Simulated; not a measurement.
# Mg2Ge2O6, a composed functional: a self-consistent calculation at fixed positions

Program: an electronic-structure code (development build), plane waves with its own PAW datasets. The cell is strained, with displaced atoms. It was generated, and needn't be a real material.

## Input

Lengths are in Å, energies in eV and positions fractional. Keys for the starting density, mixing and convergence are left out.

```yaml
crystal:
  lattice:
    - [2.485237, 4.374121, -0.057628]
    - [-2.485621, 4.374342, -0.038054]
    - [-2.503654, 1.406931, 4.658476]
  atoms:
    - { symbol: Mg, position: [0.361479, 0.275997, 0.077418] }
    - { symbol: Mg, position: [0.644243, 0.720019, 0.922992] }
    - { symbol: Ge, position: [0.15644, 0.696607, 0.464842] }
    - { symbol: Ge, position: [0.836927, 0.315371, 0.533705] }
    - { symbol: O, position: [0.56099, 0.219902, 0.729588] }
    - { symbol: O, position: [0.213085, 0.831809, 0.735644] }
    - { symbol: O, position: [0.965171, 0.479783, 0.737411] }
    - { symbol: O, position: [0.435733, 0.775941, 0.268834] }
    - { symbol: O, position: [0.783371, 0.168879, 0.267225] }
    - { symbol: O, position: [0.052232, 0.510486, 0.266103] }
kpoints:
  mp_grid: { grid: [3, 3, 2], shift: [0, 0, 0] }
magnetization:
  spin_polarized: false
scf:
  occupations: { method: fermi_dirac, width: 0.0593 }
hamiltonian:
  pseudopotentials: { kind: paw }
  xc: { exchange: pbe, correlation: pbe, exx: { coeff: 0.153 } }
basis:
  ecutwfc: 420
```

## Result

The hybrid ran on the mesh above. Its free energy and density were then corrected to a 5×5×4 mesh, by adding the change that a PBE run showed between the two meshes.

- Free energy: -15849.5823 eV per cell, -1584.9582 eV per atom (its zero depends on the PAW datasets)
- Valence electrons: 84
- k-points at the start of the run: 10
- Spin: not polarised

Electrons near each atom are the smooth valence density's integral over a sphere (radii in Å: Mg 1.40, Ge 1.40, O 0.95). The spheres may overlap, only waves up to 11 Å⁻¹ are summed, and the values aren't ionic charges.

| Atom | Electrons |
|---|---|
| Mg 1 | 9.53 |
| Mg 2 | 9.47 |
| Ge 3 | 14.20 |
| Ge 4 | 14.12 |
| O 5 | 5.80 |
| O 6 | 5.80 |
| O 7 | 5.79 |
| O 8 | 5.81 |
| O 9 | 5.81 |
| O 10 | 5.78 |

Long-wave Fourier components of the smooth valence density, as the integral over the cell of the density times exp(-iG·r), in electrons:

| h k l | d, Å | Re | Im |
|---|---|---|---|
| 0 0 1 | 4.664 | -11.0 | -0.10 |
| 1 1 0 | 4.201 | 5.02 | 0.24 |
| 0 1 1 | 4.125 | 4.69 | -0.17 |
| 1 0 0 | 4.108 | 4.40 | -0.21 |
| 1 0 -1 | 3.706 | -13.4 | -0.31 |
| 0 1 0 | 3.683 | -13.6 | -0.05 |
| 1 1 1 | 3.672 | -15.4 | -0.30 |
| 1 1 -1 | 2.761 | -23.8 | 0.47 |
| 0 1 2 | 2.714 | -23.2 | 0.29 |
| 1 0 1 | 2.696 | -22.2 | 0.10 |
| 1 2 1 | 2.515 | 19.3 | -0.78 |
| 2 1 0 | 2.515 | 18.7 | 0.10 |
| 1 -1 -1 | 2.485 | 18.6 | 0.53 |
| 1 0 -2 | 2.368 | 4.25 | 0.21 |

This state isn't known to be the ground state.
